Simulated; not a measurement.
# Sb2Gd5YFe, a composed functional: a self-consistent calculation at fixed positions

Program: an electronic-structure code (development build), plane waves with its own PAW datasets. The cell is a crystal's, with a point defect. It was generated, and needn't be a real material.

## Input

Lengths are in Å, energies in eV and positions fractional. Keys for the starting density, mixing and convergence are left out.

```yaml
crystal:
  lattice:
    - [4.087685, 7.081965, 0.000185]
    - [-4.087918, 7.0821, 0.00123]
    - [-0.00053, 0.000414, 4.145378]
  atoms:
    - { symbol: Sb, position: [0.673311, 0.664416, 0.534701] }
    - { symbol: Sb, position: [0.330108, 0.358443, 0.504475] }
    - { symbol: Gd, position: [0.758095, 0.236646, 0.477329] }
    - { symbol: "Y", position: [0.231694, 0.012956, 0.52661] }
    - { symbol: Gd, position: [0.021227, 0.749557, 0.480128] }
    - { symbol: Gd, position: [0.416673, 0.59392, 0.019619] }
    - { symbol: Gd, position: [0.604575, 0.997279, 0.014894] }
    - { symbol: Gd, position: [0.997093, 0.40993, 0.989988] }
    - { symbol: Fe, position: [0.000958, 0.008178, 0.019542] }
kpoints:
  mp_grid: { grid: [3, 3, 4], shift: [0.0, 0.0, 0.5] }
magnetization:
  spin_polarized: false
scf:
  occupations: { method: fermi_dirac }
  lower_state_search: standard
hamiltonian:
  pseudopotentials: { kind: paw }
  xc: { exchange: r2scan, correlation: pbesol }
basis:
  ecutwfc: 500
```

## Result

- Free energy: -68125.8476 eV per cell, -7569.5386 eV per atom (its zero depends on the PAW datasets)
- Energy extrapolated to zero smearing: -68125.5713 eV per cell
- Valence electrons: 147
- k-points at the start of the run: 18
- Spin: not polarised

Electrons near each atom are the smooth valence density's integral over a sphere (radii in Å: Sb 1.40, Gd 1.40, Y 1.40, Fe 1.40). The spheres may overlap, only waves up to 11 Å⁻¹ are summed, and the values aren't ionic charges.

| Atom | Electrons |
|---|---|
| Sb 1 | 13.37 |
| Sb 2 | 13.39 |
| Gd 3 | 15.99 |
| Y 4 | 8.92 |
| Gd 5 | 15.98 |
| Gd 6 | 15.90 |
| Gd 7 | 15.87 |
| Gd 8 | 15.89 |
| Fe 9 | 15.64 |

Long-wave Fourier components of the smooth valence density, as its integral over the cell times exp(-iG·r), in electrons:

| h k l | d, Å | Re | Im |
|---|---|---|---|
| 1 1 0 | 7.082 | 11.2 | 6.84 |
| 0 1 0 | 7.081 | -0.49 | 0.23 |
| 1 0 0 | 7.081 | 9.62 | 6.66 |
| 0 0 1 | 4.145 | -2.54 | -3.25 |
| 1 2 0 | 4.089 | 7.75 | 4.31 |
| 2 1 0 | 4.088 | 13.3 | -4.09 |
| 1 -1 0 | 4.088 | 6.55 | 10.6 |
| 0 1 1 | 3.578 | 8.33 | -2.97 |
| 1 1 1 | 3.578 | 5.30 | -14.0 |
| 1 0 -1 | 3.578 | 0.43 | -1.35 |
| 1 1 -1 | 3.577 | -4.87 | -2.15 |
| 1 0 1 | 3.577 | 1.83 | -3.83 |
| 0 1 -1 | 3.577 | 9.62 | 2.10 |
| 2 2 0 | 3.541 | 14.7 | 1.97 |

This state isn't known to be the ground state.
